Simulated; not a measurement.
# Tl2O9BiNb2, r2SCAN: a self-consistent calculation at fixed positions

Program: an electronic-structure code (development build), plane waves with its own PAW datasets. The cell is a known structure type with other elements put in, at an estimated volume. It was generated, and needn't be a real material.

## Input

Lengths are in Å, energies in eV and positions fractional. Keys for the starting density, mixing and convergence are left out.

```yaml
crystal:
  lattice:
    - [-2.716161, 2.721601, 0.0]
    - [2.716161, 0.0, 12.626289]
    - [2.716161, 2.721601, 0.0]
  atoms:
    - { symbol: Tl, position: [0.202, 0.404, 0.798] }
    - { symbol: Tl, position: [0.798, 0.596, 0.202] }
    - { symbol: O, position: [0.25, 0.5, 0.25] }
    - { symbol: O, position: [0.5, 0.0, 0.5] }
    - { symbol: Bi, position: [0.0, 0.0, 0.0] }
    - { symbol: O, position: [0.088, 0.176, 0.412] }
    - { symbol: O, position: [0.412, 0.824, 0.088] }
    - { symbol: Nb, position: [0.412, 0.824, 0.588] }
    - { symbol: Nb, position: [0.588, 0.176, 0.412] }
    - { symbol: O, position: [0.324, 0.648, 0.676] }
    - { symbol: O, position: [0.676, 0.352, 0.324] }
    - { symbol: O, position: [0.912, 0.824, 0.588] }
    - { symbol: O, position: [0.588, 0.176, 0.912] }
    - { symbol: O, position: [0.75, 0.5, 0.75] }
kpoints:
  mp_grid: { grid: [5, 2, 5], shift: [0.0, 0.5, 0.0] }
magnetization:
  spin_polarized: false
scf:
  occupations: { method: fermi_dirac }
  lower_state_search: "off"
hamiltonian:
  pseudopotentials: { kind: paw }
  xc: r2scan
basis:
  ecutwfc: 500
```

## Result

- Free energy: -49568.1903 eV per cell, -3540.5850 eV per atom (its zero depends on the PAW datasets)
- Energy extrapolated to zero smearing: -49568.1245 eV per cell
- Valence electrons: 121
- k-points at the start of the run: 15
- Spin: not polarised

Electrons near each atom are the smooth valence density's integral over a sphere (radii in Å: Tl 1.40, O 0.95, Bi 1.40, Nb 1.40). The spheres may overlap, only waves up to 11 Å⁻¹ are summed, and the values aren't ionic charges.

| Atom | Electrons |
|---|---|
| Tl 1 | 11.11 |
| Tl 2 | 11.11 |
| O 3 | 5.60 |
| O 4 | 5.64 |
| Bi 5 | 12.48 |
| O 6 | 5.83 |
| O 7 | 5.83 |
| Nb 8 | 12.03 |
| Nb 9 | 12.03 |
| O 10 | 5.46 |
| O 11 | 5.46 |
| O 12 | 5.83 |
| O 13 | 5.83 |
| O 14 | 5.60 |

Long-wave Fourier components of the smooth valence density, as its integral over the cell times exp(-iG·r), in electrons:

| h k l | d, Å | Re | Im |
|---|---|---|---|
| 0 1 0 | 12.626 | 2.38 | 0.00 |
| 0 2 0 | 6.313 | 7.65 | 0.00 |
| 0 3 0 | 4.209 | -18.6 | 0.00 |
| 0 0 1 | 3.801 | -8.96 | 0.00 |
| 0 1 1 | 3.801 | -8.96 | 0.00 |
| 1 0 0 | 3.801 | -8.96 | 0.00 |
| 1 -1 0 | 3.801 | -8.96 | 0.00 |
| 0 1 -1 | 3.498 | 2.62 | 0.00 |
| 0 2 1 | 3.498 | 2.62 | 0.00 |
| 1 1 0 | 3.498 | 2.62 | 0.00 |
| 1 -2 0 | 3.498 | 2.62 | 0.00 |
| 0 4 0 | 3.157 | -5.72 | 0.00 |
| 0 2 -1 | 3.059 | 23.4 | 0.00 |
| 0 3 1 | 3.059 | 23.4 | 0.00 |

This state isn't known to be the ground state.
